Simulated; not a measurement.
# F2C8Br4Cu2, PBE: a self-consistent calculation at fixed positions

Program: an electronic-structure code (development build), plane waves with its own PAW datasets. The cell is a known structure type with other elements put in, then strained and with its atoms displaced. It was generated, and needn't be a real material.

## Input

Lengths are in Å, energies in eV and positions fractional. Keys for the starting density, mixing and convergence are left out.

```yaml
crystal:
  lattice:
    - [0.034611, 6.713057, 0.042108]
    - [6.934364, -3.320983, 0.071222]
    - [-2.14757, 3.295888, -7.953569]
  atoms:
    - { symbol: F, position: [0.885573, 0.863131, 0.119466] }
    - { symbol: F, position: [0.139474, 0.11594, 0.885841] }
    - { symbol: C, position: [0.876801, 0.020733, 0.30392] }
    - { symbol: C, position: [0.140647, 0.003498, 0.709908] }
    - { symbol: C, position: [0.779553, 0.682185, 0.135153] }
    - { symbol: C, position: [0.219389, 0.33828, 0.861398] }
    - { symbol: C, position: [0.758268, 0.909898, 0.006225] }
    - { symbol: C, position: [0.880986, 0.087727, 0.965271] }
    - { symbol: C, position: [0.231809, 0.106565, 0.982811] }
    - { symbol: C, position: [0.10707, 0.892437, 0.021856] }
    - { symbol: Br, position: [0.153717, 0.628526, 0.335366] }
    - { symbol: Br, position: [0.850065, 0.380851, 0.678997] }
    - { symbol: Cu, position: [0.228943, 0.485711, 0.492893] }
    - { symbol: Cu, position: [0.743038, 0.505691, 0.505827] }
    - { symbol: Br, position: [0.443383, 0.276642, 0.357587] }
    - { symbol: Br, position: [0.553915, 0.756079, 0.640731] }
kpoints:
  mp_grid: { grid: [3, 3, 3], shift: [0.0, 0.0, 0.0] }
magnetization:
  spin_polarized: false
scf:
  occupations: { method: fermi_dirac }
  lower_state_search: "off"
hamiltonian:
  pseudopotentials: { kind: paw }
  xc: pbe
basis:
  ecutwfc: 420
```

## Result

- Free energy: -27953.0402 eV per cell, -1747.0650 eV per atom (its zero depends on the PAW datasets)
- Energy extrapolated to zero smearing: -27952.7546 eV per cell
- Valence electrons: 112
- k-points at the start of the run: 14
- Spin: not polarised

Electrons near each atom are the smooth valence density's integral over a sphere (radii in Å: F 0.96, C 1.06, Br 1.40, Cu 1.40). The spheres may overlap, only waves up to 11 Å⁻¹ are summed, and the values aren't ionic charges.

| Atom | Electrons |
|---|---|
| F 1 | 7.18 |
| F 2 | 7.22 |
| C 3 | 3.13 |
| C 4 | 3.41 |
| C 5 | 3.96 |
| C 6 | 3.08 |
| C 7 | 3.84 |
| C 8 | 3.98 |
| C 9 | 4.52 |
| C 10 | 4.02 |
| Br 11 | 6.03 |
| Br 12 | 6.01 |
| Cu 13 | 18.46 |
| Cu 14 | 18.28 |
| Br 15 | 6.05 |
| Br 16 | 5.99 |

Long-wave Fourier components of the smooth valence density, as its integral over the cell times exp(-iG·r), in electrons:

| h k l | d, Å | Re | Im |
|---|---|---|---|
| 0 0 1 | 7.945 | -22.8 | 0.58 |
| 0 1 0 | 6.685 | -20.4 | -0.24 |
| 0 1 -1 | 5.989 | 43.2 | -0.03 |
| 1 0 0 | 5.894 | 17.6 | -0.69 |
| 1 -1 1 | 5.818 | 15.2 | -2.36 |
| 1 -1 0 | 5.403 | 21.5 | -0.64 |
| 1 0 1 | 5.390 | 16.2 | -0.52 |
| 0 1 1 | 4.538 | 57.6 | 2.26 |
| 1 0 -1 | 4.270 | 8.32 | 0.20 |
| 1 -1 2 | 4.206 | 3.77 | 0.85 |
| 0 0 2 | 3.972 | 32.5 | 1.68 |
| 0 1 -2 | 3.920 | -40.5 | -0.14 |
| 1 1 0 | 3.833 | -3.26 | 0.11 |
| 1 -2 1 | 3.795 | 1.97 | 0.20 |

This state isn't known to be the ground state.
